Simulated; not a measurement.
# OsOK3, a composed functional: a self-consistent calculation at fixed positions

Program: an electronic-structure code (development build), plane waves with its own PAW datasets. The cell is a known structure type with other elements put in, at an estimated volume. It was generated, and needn't be a real material.

## Input

Lengths are in Å, energies in eV and positions fractional. Keys for the starting density, mixing and convergence are left out.

```yaml
crystal:
  lattice:
    - [5.193232, 0.0, 0.0]
    - [0.0, 5.193232, 0.0]
    - [0.0, 0.0, 5.193232]
  atoms:
    - { symbol: Os, position: [0.0, 0.0, 0.0] }
    - { symbol: O, position: [0.5, 0.5, 0.5] }
    - { symbol: K, position: [0.5, 0.5, 0.0] }
    - { symbol: K, position: [0.0, 0.5, 0.5] }
    - { symbol: K, position: [0.5, 0.0, 0.5] }
kpoints:
  mp_grid: { grid: [2, 2, 2], shift: [0, 0, 0] }
magnetization:
  spin_polarized: false
scf:
  occupations: { method: fermi_dirac }
hamiltonian:
  pseudopotentials: { kind: paw }
  xc: { exchange: pbe, correlation: pbe, exx: { coeff: 0.15 } }
basis:
  ecutwfc: 420
```

## Result

The hybrid ran on the mesh above. Its free energy and density were then corrected to a 4×4×4 mesh, by adding the change that a PBE run showed between the two meshes.

- Free energy: -16559.3782 eV per cell, -3311.8756 eV per atom (its zero depends on the PAW datasets)
- Valence electrons: 49
- k-points at the start of the run: 4
- Spin: not polarised

Electrons near each atom are the smooth valence density's integral over a sphere (radii in Å: Os 1.40, O 0.95, K 1.40). The spheres may overlap, only waves up to 11 Å⁻¹ are summed, and the values aren't ionic charges.

| Atom | Electrons |
|---|---|
| Os 1 | 14.34 |
| O 2 | 5.54 |
| K 3 | 7.90 |
| K 4 | 7.90 |
| K 5 | 7.90 |

Long-wave Fourier components of the smooth valence density, as its integral over the cell times exp(-iG·r), in electrons:

| h k l | d, Å | Re | Im |
|---|---|---|---|
| 0 0 1 | 5.193 | 0.14 | 0.00 |
| 0 1 0 | 5.193 | 0.14 | 0.00 |
| 1 0 0 | 5.193 | 0.14 | 0.00 |
| 0 1 1 | 3.672 | 10.2 | 0.00 |
| 0 1 -1 | 3.672 | 10.2 | 0.00 |
| 1 0 1 | 3.672 | 10.2 | 0.00 |
| 1 0 -1 | 3.672 | 10.2 | 0.00 |
| 1 1 0 | 3.672 | 10.2 | 0.00 |
| 1 -1 0 | 3.672 | 10.2 | 0.00 |
| 1 1 1 | 2.998 | 19.7 | 0.00 |
| 1 1 -1 | 2.998 | 19.7 | 0.00 |
| 1 -1 1 | 2.998 | 19.7 | 0.00 |
| 1 -1 -1 | 2.998 | 19.7 | 0.00 |
| 0 0 2 | 2.597 | 24.8 | 0.00 |

This state isn't known to be the ground state.
